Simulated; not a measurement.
# Sr2Rh4P7Sb, a composed functional: a self-consistent calculation at fixed positions

Program: an electronic-structure code (development build), plane waves with its own PAW datasets. The cell is a crystal's, with a point defect. It was generated, and needn't be a real material.

## Input

Lengths are in Å, energies in eV and positions fractional. Keys for the starting density, mixing and convergence are left out.

```yaml
crystal:
  lattice:
    - [-5.338663, -0.011404, 0.060649]
    - [2.558626, -0.08174, 9.900061]
    - [2.679829, 4.873099, -0.074419]
  atoms:
    - { symbol: Sr, position: [0.625689, 0.24994, 0.242402] }
    - { symbol: Sr, position: [0.360279, 0.752326, 0.750006] }
    - { symbol: Rh, position: [0.994547, 0.011649, 0.251703] }
    - { symbol: Rh, position: [0.241235, 0.485756, 0.26125] }
    - { symbol: Rh, position: [0.982373, 0.985768, 0.744322] }
    - { symbol: Rh, position: [0.757268, 0.511995, 0.746392] }
    - { symbol: P, position: [0.322068, 0.135201, 0.634508] }
    - { symbol: P, position: [0.823045, 0.134252, 0.865026] }
    - { symbol: P, position: [0.062925, 0.361491, 0.862555] }
    - { symbol: P, position: [0.299963, 0.358363, 0.63581] }
    - { symbol: P, position: [0.681198, 0.857272, 0.370349] }
    - { symbol: Sb, position: [0.184736, 0.87044, 0.126514] }
    - { symbol: P, position: [0.950036, 0.635734, 0.132913] }
    - { symbol: P, position: [0.693691, 0.636721, 0.368921] }
kpoints:
  mp_grid: { grid: [4, 2, 4], shift: [0.5, 0.5, 0.0] }
magnetization:
  spin_polarized: false
scf:
  occupations: { method: fermi_dirac }
  lower_state_search: "off"
hamiltonian:
  pseudopotentials: { kind: paw }
  xc: { exchange: { rpbe: 0.88, b88: 0.12 }, correlation: lda }
basis:
  ecutwfc: 420
```

## Result

- Free energy: -45014.5151 eV per cell, -3215.3225 eV per atom (its zero depends on the PAW datasets)
- Energy extrapolated to zero smearing: -45014.4114 eV per cell
- Valence electrons: 138
- k-points at the start of the run: 16
- Spin: not polarised

Electrons near each atom are the smooth valence density's integral over a sphere (radii in Å: Sr 1.40, Rh 1.40, P 1.39, Sb 1.40). The spheres may overlap, only waves up to 11 Å⁻¹ are summed, and the values aren't ionic charges.

| Atom | Electrons |
|---|---|
| Sr 1 | 8.06 |
| Sr 2 | 8.09 |
| Rh 3 | 16.93 |
| Rh 4 | 16.69 |
| Rh 5 | 17.03 |
| Rh 6 | 16.68 |
| P 7 | 4.97 |
| P 8 | 5.08 |
| P 9 | 5.02 |
| P 10 | 5.06 |
| P 11 | 5.23 |
| Sb 12 | 13.97 |
| P 13 | 5.14 |
| P 14 | 5.01 |

Long-wave Fourier components of the smooth valence density, as its integral over the cell times exp(-iG·r), in electrons:

| h k l | d, Å | Re | Im |
|---|---|---|---|
| 0 1 0 | 9.927 | 6.93 | 6.90 |
| 0 2 0 | 4.964 | 37.4 | 9.51 |
| 0 0 1 | 4.867 | 4.32 | -5.72 |
| 1 0 -1 | 4.592 | 28.4 | -2.94 |
| 1 0 0 | 4.559 | 27.1 | -6.38 |
| 1 -1 0 | 4.537 | 19.1 | -6.36 |
| 1 -1 -1 | 4.534 | -20.2 | -8.39 |
| 0 1 -1 | 4.401 | 4.06 | 7.72 |
| 0 1 1 | 4.340 | 5.45 | 0.00 |
| 1 1 -1 | 3.878 | -15.8 | 2.86 |
| 1 1 0 | 3.837 | 30.3 | -0.57 |
| 1 -2 0 | 3.797 | 15.4 | -0.95 |
| 1 -2 -1 | 3.776 | 20.4 | -5.98 |
| 0 2 -1 | 3.506 | -7.06 | 5.04 |

This state isn't known to be the ground state.
